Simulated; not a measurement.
# PrAg2In, PBE: a self-consistent calculation at fixed positions

Program: an electronic-structure code (development build), plane waves with its own PAW datasets. The cell is a known structure type with other elements put in, at an estimated volume. It was generated, and needn't be a real material.

## Input

Lengths are in Å, energies in eV and positions fractional. Keys for the starting density, mixing and convergence are left out.

```yaml
crystal:
  lattice:
    - [0.0, 3.51026, 3.51026]
    - [3.51026, 0.0, 3.51026]
    - [3.51026, 3.51026, 0.0]
  atoms:
    - { symbol: Pr, position: [0.0, 0.0, 0.0] }
    - { symbol: Ag, position: [0.25, 0.25, 0.25] }
    - { symbol: Ag, position: [0.75, 0.75, 0.75] }
    - { symbol: In, position: [0.5, 0.5, 0.5] }
kpoints:
  mp_grid: { grid: [5, 5, 5], shift: [0.0, 0.0, 0.0] }
magnetization:
  spin_polarized: false
scf:
  occupations: { method: fermi_dirac }
  lower_state_search: "off"
hamiltonian:
  pseudopotentials: { kind: paw }
  xc: pbe
basis:
  ecutwfc: 420
```

## Result

- Free energy: -27714.1993 eV per cell, -6928.5498 eV per atom (its zero depends on the PAW datasets)
- Energy extrapolated to zero smearing: -27713.9731 eV per cell
- Valence electrons: 64
- k-points at the start of the run: 10
- Spin: not polarised

Electrons near each atom are the smooth valence density's integral over a sphere (radii in Å: Pr 1.40, Ag 1.40, In 1.40). The spheres may overlap, only waves up to 11 Å⁻¹ are summed, and the values aren't ionic charges.

| Atom | Electrons |
|---|---|
| Pr 1 | 10.47 |
| Ag 2 | 18.14 |
| Ag 3 | 18.14 |
| In 4 | 11.48 |

Long-wave Fourier components of the smooth valence density, as its integral over the cell times exp(-iG·r), in electrons:

| h k l | d, Å | Re | Im |
|---|---|---|---|
| 0 1 0 | 4.053 | -1.54 | 0.00 |
| 1 0 0 | 4.053 | -1.54 | 0.00 |
| 1 1 1 | 4.053 | -1.54 | 0.00 |
| 0 0 1 | 4.053 | -1.54 | 0.00 |
| 0 1 1 | 3.510 | -12.6 | 0.00 |
| 1 0 1 | 3.510 | -12.6 | 0.00 |
| 1 1 0 | 3.510 | -12.6 | 0.00 |
| 1 1 2 | 2.482 | 31.7 | 0.00 |
| 1 2 1 | 2.482 | 31.7 | 0.00 |
| 1 -1 0 | 2.482 | 31.7 | 0.00 |
| 2 1 1 | 2.482 | 31.7 | 0.00 |
| 0 1 -1 | 2.482 | 31.7 | 0.00 |
| 1 0 -1 | 2.482 | 31.7 | 0.00 |
| 0 2 1 | 2.117 | -2.26 | 0.00 |

This state isn't known to be the ground state.
